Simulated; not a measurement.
# Y2Pt2N6Li6, r2SCAN: a self-consistent calculation at fixed positions

Program: an electronic-structure code (development build), plane waves with its own PAW datasets. The cell is a known structure type with other elements put in, at an estimated volume. It was generated, and needn't be a real material.

## Input

Lengths are in Å, energies in eV and positions fractional. Keys for the starting density, mixing and convergence are left out.

```yaml
crystal:
  lattice:
    - [5.885336, 0.0, 0.0]
    - [-2.942668, 5.096857, 0.0]
    - [-2.942668, 1.698952, 6.390597]
  atoms:
    - { symbol: "Y", position: [0.33731, 0.66269, 0.01193] }
    - { symbol: "Y", position: [0.66269, 0.33731, 0.98807] }
    - { symbol: Pt, position: [0.06643, 0.93357, 0.19929] }
    - { symbol: Pt, position: [0.93357, 0.06643, 0.80071] }
    - { symbol: "N", position: [0.20767, 0.09463, 0.73081] }
    - { symbol: "N", position: [0.90537, 0.38223, 0.73081] }
    - { symbol: "N", position: [0.61777, 0.79233, 0.73081] }
    - { symbol: "N", position: [0.79233, 0.90537, 0.26919] }
    - { symbol: "N", position: [0.09463, 0.61777, 0.26919] }
    - { symbol: "N", position: [0.38223, 0.20767, 0.26919] }
    - { symbol: Li, position: [0.2349, 0.523, 0.6079] }
    - { symbol: Li, position: [0.477, 0.104, 0.6079] }
    - { symbol: Li, position: [0.896, 0.7651, 0.6079] }
    - { symbol: Li, position: [0.7651, 0.477, 0.3921] }
    - { symbol: Li, position: [0.523, 0.896, 0.3921] }
    - { symbol: Li, position: [0.104, 0.2349, 0.3921] }
kpoints:
  mp_grid: { grid: [4, 4, 3], shift: [0.5, 0.5, 0.5] }
magnetization:
  spin_polarized: false
scf:
  occupations: { method: fermi_dirac }
  lower_state_search: "off"
hamiltonian:
  pseudopotentials: { kind: paw }
  xc: r2scan
basis:
  ecutwfc: 500
```

## Result

- Free energy: -36335.9436 eV per cell, -2270.9965 eV per atom (its zero depends on the PAW datasets)
- Energy extrapolated to zero smearing: -36335.8625 eV per cell
- Valence electrons: 106
- k-points at the start of the run: 24
- Spin: not polarised

Electrons near each atom are the smooth valence density's integral over a sphere (radii in Å: Y 1.40, Pt 1.40, N 1.02, Li 1.40). The spheres may overlap, only waves up to 11 Å⁻¹ are summed, and the values aren't ionic charges.

| Atom | Electrons |
|---|---|
| Y 1 | 8.80 |
| Y 2 | 8.80 |
| Pt 3 | 18.36 |
| Pt 4 | 18.36 |
| N 5 | 5.03 |
| N 6 | 5.03 |
| N 7 | 5.03 |
| N 8 | 5.03 |
| N 9 | 5.03 |
| N 10 | 5.03 |
| Li 11 | 3.32 |
| Li 12 | 3.32 |
| Li 13 | 3.32 |
| Li 14 | 3.32 |
| Li 15 | 3.32 |
| Li 16 | 3.32 |

Long-wave Fourier components of the smooth valence density, as its integral over the cell times exp(-iG·r), in electrons:

| h k l | d, Å | Re | Im |
|---|---|---|---|
| 0 0 1 | 6.391 | 12.3 | 0.00 |
| 0 1 0 | 4.926 | 21.1 | 0.00 |
| 1 0 0 | 4.926 | 21.1 | 0.00 |
| 1 -1 -1 | 4.926 | 21.1 | 0.00 |
| 0 1 1 | 4.500 | 12.8 | 0.00 |
| 1 0 -1 | 4.500 | 12.8 | 0.00 |
| 1 -1 0 | 4.500 | 12.8 | 0.00 |
| 0 1 -1 | 3.492 | -10.2 | 0.00 |
| 1 0 1 | 3.492 | -10.2 | 0.00 |
| 1 -1 -2 | 3.492 | -10.2 | 0.00 |
| 0 0 2 | 3.195 | -25.6 | 0.00 |
| 1 0 -2 | 3.064 | -15.7 | 0.00 |
| 0 1 2 | 3.064 | -15.7 | 0.00 |
| 1 -1 1 | 3.064 | -15.7 | 0.00 |

This state isn't known to be the ground state.
